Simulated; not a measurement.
# WCuO2, r2SCAN: a self-consistent calculation at fixed positions

Program: an electronic-structure code (development build), plane waves with its own PAW datasets. The cell is a known structure type with other elements put in, at an estimated volume. It was generated, and needn't be a real material.

## Input

Lengths are in Å, energies in eV and positions fractional. Keys for the starting density, mixing and convergence are left out.

```yaml
crystal:
  lattice:
    - [3.59643049, 0.0, 0.0]
    - [0.0, 3.59643049, 0.0]
    - [0.0, 0.0, 2.9633402]
  atoms:
    - { symbol: W, position: [0.5, 0.5, 0.5] }
    - { symbol: Cu, position: [0.0, 0.0, 0.0] }
    - { symbol: O, position: [0.0, 0.5, 0.0] }
    - { symbol: O, position: [0.5, 0.0, 0.0] }
kpoints:
  mp_grid: { grid: [5, 5, 6], shift: [0.0, 0.0, 0.5] }
magnetization:
  spin_polarized: false
scf:
  occupations: { method: fermi_dirac, width: 0.0292 }
  lower_state_search: "off"
hamiltonian:
  pseudopotentials: { kind: paw }
  xc: r2scan
basis:
  ecutwfc: 500
```

## Result

- Free energy: -18159.8516 eV per cell, -4539.9629 eV per atom (its zero depends on the PAW datasets)
- Energy extrapolated to zero smearing: -18159.8465 eV per cell
- Valence electrons: 45
- k-points at the start of the run: 18
- Spin: not polarised

Electrons near each atom are the smooth valence density's integral over a sphere (radii in Å: W 1.40, Cu 1.40, O 0.95). The spheres may overlap, only waves up to 11 Å⁻¹ are summed, and the values aren't ionic charges.

| Atom | Electrons |
|---|---|
| W 1 | 12.24 |
| Cu 2 | 20.64 |
| O 3 | 5.86 |
| O 4 | 5.86 |

Long-wave Fourier components of the smooth valence density, as its integral over the cell times exp(-iG·r), in electrons:

| h k l | d, Å | Re | Im |
|---|---|---|---|
| 0 1 0 | 3.596 | 7.00 | 0.00 |
| 1 0 0 | 3.596 | 7.00 | 0.00 |
| 0 0 1 | 2.963 | 16.0 | 0.00 |
| 1 1 0 | 2.543 | 11.6 | 0.00 |
| 1 -1 0 | 2.543 | 11.6 | 0.00 |
| 0 1 1 | 2.287 | 17.6 | 0.00 |
| 0 1 -1 | 2.287 | 17.6 | 0.00 |
| 1 0 1 | 2.287 | 17.6 | 0.00 |
| 1 0 -1 | 2.287 | 17.6 | 0.00 |
| 1 1 1 | 1.930 | 1.65 | 0.00 |
| 1 1 -1 | 1.930 | 1.65 | 0.00 |
| 1 -1 1 | 1.930 | 1.65 | 0.00 |
| 1 -1 -1 | 1.930 | 1.65 | 0.00 |
| 0 2 0 | 1.798 | 18.7 | 0.00 |

This state isn't known to be the ground state.
